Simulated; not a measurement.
# Pt4Si4, PBE: a self-consistent calculation at fixed positions

Program: an electronic-structure code (development build), plane waves with its own PAW datasets. The cell is strained, with displaced atoms. It was generated, and needn't be a real material.

## Input

Lengths are in Å, energies in eV and positions fractional. Keys for the starting density, mixing and convergence are left out.

```yaml
crystal:
  lattice:
    - [5.903283, 0.000194, -0.000133]
    - [0.000183, 5.569167, -0.001174]
    - [-8.1e-05, -0.000756, 3.584451]
  atoms:
    - { symbol: Pt, position: [0.166283, 0.985802, 0.181429] }
    - { symbol: Pt, position: [0.759654, 0.942237, 0.816174] }
    - { symbol: Pt, position: [0.690683, 0.500702, 0.723364] }
    - { symbol: Pt, position: [0.320739, 0.516658, 0.278974] }
    - { symbol: Si, position: [0.574831, 0.1999, 0.286832] }
    - { symbol: Si, position: [0.420461, 0.786915, 0.792236] }
    - { symbol: Si, position: [0.051312, 0.33146, 0.694349] }
    - { symbol: Si, position: [0.951256, 0.723579, 0.176773] }
kpoints:
  mp_grid: { grid: [3, 3, 5], shift: [0.5, 0.5, 0.5] }
magnetization:
  spin_polarized: false
scf:
  occupations: { method: fermi_dirac }
  lower_state_search: "off"
hamiltonian:
  pseudopotentials: { kind: paw }
  xc: pbe
basis:
  ecutwfc: 420
```

## Result

- Free energy: -52635.6030 eV per cell, -6579.4504 eV per atom (its zero depends on the PAW datasets)
- Energy extrapolated to zero smearing: -52635.5724 eV per cell
- Valence electrons: 88
- k-points at the start of the run: 23
- Spin: not polarised

Electrons near each atom are the smooth valence density's integral over a sphere (radii in Å: Pt 1.40, Si 1.40). The spheres may overlap, only waves up to 11 Å⁻¹ are summed, and the values aren't ionic charges.

| Atom | Electrons |
|---|---|
| Pt 1 | 17.56 |
| Pt 2 | 17.67 |
| Pt 3 | 17.53 |
| Pt 4 | 17.47 |
| Si 5 | 3.74 |
| Si 6 | 4.45 |
| Si 7 | 3.56 |
| Si 8 | 5.21 |

Long-wave Fourier components of the smooth valence density, as the integral over the cell of the density times exp(-iG·r), in electrons:

| h k l | d, Å | Re | Im |
|---|---|---|---|
| 1 0 0 | 5.903 | -3.25 | 2.43 |
| 0 1 0 | 5.569 | -1.29 | 8.93 |
| 1 1 0 | 4.051 | 14.1 | 1.26 |
| 1 -1 0 | 4.051 | 17.9 | 0.29 |
| 0 0 1 | 3.584 | 6.22 | 0.15 |
| 1 0 -1 | 3.064 | 41.3 | 4.34 |
| 1 0 1 | 3.064 | -32.8 | -3.13 |
| 0 1 -1 | 3.015 | 14.3 | 4.19 |
| 0 1 1 | 3.014 | 10.9 | 2.03 |
| 2 0 0 | 2.952 | -27.7 | -6.98 |
| 0 2 0 | 2.785 | 34.8 | 6.89 |
| 1 1 -1 | 2.685 | -4.10 | 10.1 |
| 1 -1 1 | 2.685 | 1.74 | -0.50 |
| 1 -1 -1 | 2.684 | 2.74 | -0.61 |

This state isn't known to be the ground state.
